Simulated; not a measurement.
# Cl8TlPdHg2, a composed functional: a self-consistent calculation at fixed positions

Program: an electronic-structure code (development build), plane waves with its own PAW datasets. The cell is a crystal's, with a point defect. It was generated, and needn't be a real material.

## Input

Lengths are in Å, energies in eV and positions fractional. Keys for the starting density, mixing and convergence are left out.

```yaml
crystal:
  lattice:
    - [5.679492, 3.429374, 0.014637]
    - [5.677655, -3.426273, 0.022162]
    - [3.196332, 0.011174, -9.250306]
  atoms:
    - { symbol: Cl, position: [0.852734, 0.915211, 0.672078] }
    - { symbol: Cl, position: [0.083588, 0.079978, 0.297637] }
    - { symbol: Tl, position: [0.39211, 0.390738, 0.844641] }
    - { symbol: Pd, position: [0.019578, 0.982884, 0.992467] }
    - { symbol: Cl, position: [0.327696, 0.393524, 0.496788] }
    - { symbol: Cl, position: [0.662652, 0.665572, 0.514153] }
    - { symbol: Hg, position: [0.139556, 0.171467, 0.611062] }
    - { symbol: Hg, position: [0.883496, 0.909267, 0.389221] }
    - { symbol: Cl, position: [0.931855, 0.362386, 0.861607] }
    - { symbol: Cl, position: [0.612915, 0.118589, 0.1175] }
    - { symbol: Cl, position: [0.128644, 0.647808, 0.126293] }
    - { symbol: Cl, position: [0.356522, 0.841717, 0.851099] }
kpoints:
  mp_grid: { grid: [3, 3, 2], shift: [0.5, 0.5, 0.0] }
magnetization:
  spin_polarized: false
scf:
  occupations: { method: cold, width: 0.0123 }
  lower_state_search: "off"
hamiltonian:
  pseudopotentials: { kind: paw }
  xc: { exchange: r2scan, correlation: pbesol }
total_charge: 1
basis:
  ecutwfc: 500
```

## Result

- Free energy: -54851.5846 eV per cell, -4570.9654 eV per atom (its zero depends on the PAW datasets)
- Energy extrapolated to zero smearing: -54851.5843 eV per cell
- Valence electrons: 126
- k-points at the start of the run: 10
- Spin: not polarised

Electrons near each atom are the smooth valence density's integral over a sphere (radii in Å: Cl 1.28, Tl 1.40, Pd 1.40, Hg 1.40). The spheres may overlap, only waves up to 11 Å⁻¹ are summed, and the values aren't ionic charges.

| Atom | Electrons |
|---|---|
| Cl 1 | 6.07 |
| Cl 2 | 6.55 |
| Tl 3 | 10.97 |
| Pd 4 | 17.38 |
| Cl 5 | 6.23 |
| Cl 6 | 6.11 |
| Hg 7 | 18.40 |
| Hg 8 | 18.77 |
| Cl 9 | 6.17 |
| Cl 10 | 6.09 |
| Cl 11 | 6.25 |
| Cl 12 | 6.25 |

Long-wave Fourier components of the smooth valence density, as its integral over the cell times exp(-iG·r), in electrons:

| h k l | d, Å | Re | Im |
|---|---|---|---|
| 0 0 1 | 9.261 | -5.79 | 11.7 |
| 0 1 0 | 5.780 | 32.8 | -8.01 |
| 1 0 0 | 5.779 | 35.1 | -11.1 |
| 1 1 1 | 5.481 | 40.1 | -2.49 |
| 1 1 0 | 5.373 | 16.0 | 12.0 |
| 1 0 1 | 5.343 | 11.3 | -14.0 |
| 0 1 1 | 5.333 | 12.6 | -10.1 |
| 0 0 2 | 4.630 | 17.8 | 7.65 |
| 0 1 -1 | 4.563 | -16.6 | 11.2 |
| 1 0 -1 | 4.556 | -17.8 | 0.98 |
| 1 1 2 | 4.253 | -5.33 | 14.6 |
| 1 1 -1 | 4.106 | 1.46 | 10.1 |
| 1 0 2 | 3.970 | 0.58 | -0.49 |
| 0 1 2 | 3.962 | -3.48 | 1.86 |

This state isn't known to be the ground state.
